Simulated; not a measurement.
# H4O4Pb4Br4, BLYP: a self-consistent calculation at fixed positions

Program: an electronic-structure code (development build), plane waves with its own PAW datasets. The cell is strained, with displaced atoms. It was generated, and needn't be a real material.

## Input

Lengths are in Å, energies in eV and positions fractional. Keys for the starting density, mixing and convergence are left out.

```yaml
crystal:
  lattice:
    - [7.103589, -0.254387, 0.126285]
    - [-0.140712, 3.989787, 0.057908]
    - [0.171232, 0.14195, 9.909922]
  atoms:
    - { symbol: H, position: [0.290824, 0.255102, 0.388086] }
    - { symbol: H, position: [0.190844, 0.751984, 0.882158] }
    - { symbol: H, position: [0.811121, 0.242383, 0.111609] }
    - { symbol: H, position: [0.698766, 0.757955, 0.613377] }
    - { symbol: O, position: [0.369562, 0.261376, 0.458717] }
    - { symbol: O, position: [0.126906, 0.74344, 0.960762] }
    - { symbol: O, position: [0.890057, 0.270563, 0.027641] }
    - { symbol: O, position: [0.626, 0.75878, 0.547794] }
    - { symbol: Pb, position: [0.203928, 0.244421, 0.070769] }
    - { symbol: Pb, position: [0.30578, 0.752833, 0.588396] }
    - { symbol: Pb, position: [0.68846, 0.242924, 0.42141] }
    - { symbol: Pb, position: [0.808457, 0.732198, 0.919906] }
    - { symbol: Br, position: [0.058609, 0.743664, 0.319198] }
    - { symbol: Br, position: [0.446408, 0.265529, 0.817736] }
    - { symbol: Br, position: [0.549021, 0.769739, 0.173356] }
    - { symbol: Br, position: [0.954419, 0.256781, 0.674906] }
kpoints:
  mp_grid: { grid: [3, 5, 2], shift: [0.5, 0.5, 0.0] }
magnetization:
  spin_polarized: false
scf:
  occupations: { method: fermi_dirac, width: 0.0168 }
  lower_state_search: "off"
hamiltonian:
  pseudopotentials: { kind: paw }
  xc: blyp
basis:
  ecutwfc: 420
```

## Result

- Free energy: -61263.3072 eV per cell, -3828.9567 eV per atom (its zero depends on the PAW datasets)
- Energy extrapolated to zero smearing: -61263.3072 eV per cell
- Valence electrons: 112
- k-points at the start of the run: 16
- Spin: not polarised

Electrons near each atom are the smooth valence density's integral over a sphere (radii in Å: H 0.66, O 0.95, Pb 1.40, Br 1.40). The spheres may overlap, only waves up to 11 Å⁻¹ are summed, and the values aren't ionic charges.

| Atom | Electrons |
|---|---|
| H 1 | 1.21 |
| H 2 | 1.30 |
| H 3 | 1.01 |
| H 4 | 1.44 |
| O 5 | 5.92 |
| O 6 | 5.97 |
| O 7 | 5.87 |
| O 8 | 6.00 |
| Pb 9 | 11.94 |
| Pb 10 | 11.90 |
| Pb 11 | 11.90 |
| Pb 12 | 11.94 |
| Br 13 | 6.10 |
| Br 14 | 6.12 |
| Br 15 | 6.10 |
| Br 16 | 6.11 |

Long-wave Fourier components of the smooth valence density, as its integral over the cell times exp(-iG·r), in electrons:

| h k l | d, Å | Re | Im |
|---|---|---|---|
| 0 0 1 | 9.902 | 0.81 | 2.08 |
| 1 0 0 | 7.087 | -0.29 | -1.69 |
| 1 0 1 | 5.865 | 20.7 | -0.28 |
| 1 0 -1 | 5.665 | 20.4 | -1.27 |
| 0 0 2 | 4.951 | 29.9 | -0.15 |
| 1 0 2 | 4.130 | -15.6 | 1.47 |
| 1 0 -2 | 3.991 | 17.2 | -1.48 |
| 0 1 0 | 3.981 | -1.29 | 0.03 |
| 0 1 1 | 3.733 | -10.9 | -0.92 |
| 0 1 -1 | 3.655 | 7.82 | 1.53 |
| 1 -1 0 | 3.582 | -0.74 | -0.76 |
| 2 0 0 | 3.543 | -16.1 | 0.12 |
| 1 -1 -1 | 3.378 | 14.4 | -1.97 |
| 2 0 1 | 3.376 | -12.0 | 1.01 |

This state isn't known to be the ground state.
